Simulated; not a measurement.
# Ni2MnGa, PBEsol: a self-consistent calculation at fixed positions

Program: an electronic-structure code (development build), plane waves with its own PAW datasets. The cell is a known structure type with other elements put in, at an estimated volume. It was generated, and needn't be a real material.

## Input

Lengths are in Å, energies in eV and positions fractional. Keys for the starting density, mixing and convergence are left out.

```yaml
crystal:
  lattice:
    - [0.0, 2.86122, 2.86122]
    - [2.86122, 0.0, 2.86122]
    - [2.86122, 2.86122, 0.0]
  atoms:
    - { symbol: Ni, position: [0.25, 0.25, 0.25], spin: 1.14, spin_axis: [0.10048, 0.4196, -0.90213] }
    - { symbol: Ni, position: [0.75, 0.75, 0.75], spin: 1.14, spin_axis: [-0.50767, -0.5381, 0.67284] }
    - { symbol: Mn, position: [0.5, 0.5, 0.5], spin: 2.57, spin_axis: [0.79687, 0.53154, -0.28717] }
    - { symbol: Ga, position: [0.0, 0.0, 0.0] }
kpoints:
  mp_grid: { grid: [5, 5, 5], shift: [0.0, 0.0, 0.0] }
magnetization:
  noncollinear: true
  spin_orbit: false
scf:
  occupations: { method: fermi_dirac }
hamiltonian:
  pseudopotentials: { kind: paw }
  xc: pbesol
basis:
  ecutwfc: 420
```

## Result

The moments were held by a constraint that the input above leaves out: spin_locking {"lock_directions": true}.

- Free energy: -19222.9411 eV per cell, -4805.7353 eV per atom (its zero depends on the PAW datasets)
- Energy extrapolated to zero smearing: -19222.8912 eV per cell
- Valence electrons: 64
- k-points at the start of the run: 14
- Spin: spinor wavefunctions
- Total spin moment of the cell: about (2.7, 1.9, -1.1) μB

Electrons near each atom are the smooth valence density's integral over a sphere (radii in Å: Ni 1.38, Mn 1.40, Ga 1.40). The spheres may overlap, only waves up to 11 Å⁻¹ are summed, and the values aren't ionic charges. The spin moments are the program's own, under a smooth weight round each atom that overlaps its neighbours', so an atom can show some of a neighbour's spin and they needn't add up to the total.

| Atom | Electrons | Spin moment (x, y, z), μB |
|---|---|---|
| Ni 1 | 17.91 | 0.07, 0.12, -0.20 |
| Ni 2 | 17.91 | 0.05, 0.03, -0.02 |
| Mn 3 | 14.56 | 2.44, 1.63, -0.88 |
| Ga 4 | 12.47 | -0.01, -0.01, 0.00 |

Long-wave Fourier components of the smooth valence density, as its integral over the cell times exp(-iG·r), in electrons:

| h k l | d, Å | Re | Im |
|---|---|---|---|
| 0 0 1 | 3.304 | -1.42 | 0.00 |
| 0 1 0 | 3.304 | -1.42 | 0.00 |
| 1 0 0 | 3.304 | -1.42 | 0.00 |
| 1 1 1 | 3.304 | -1.42 | 0.00 |
| 0 1 1 | 2.861 | -7.69 | 0.00 |
| 1 0 1 | 2.861 | -7.69 | 0.00 |
| 1 1 0 | 2.861 | -7.69 | 0.00 |
| 1 2 1 | 2.023 | 35.6 | 0.00 |
| 2 1 1 | 2.023 | 35.6 | 0.00 |
| 0 1 -1 | 2.023 | 35.6 | 0.00 |
| 1 0 -1 | 2.023 | 35.6 | 0.00 |
| 1 1 2 | 2.023 | 35.6 | 0.00 |
| 1 -1 0 | 2.023 | 35.6 | 0.00 |
| 0 1 2 | 1.725 | -0.22 | 0.00 |
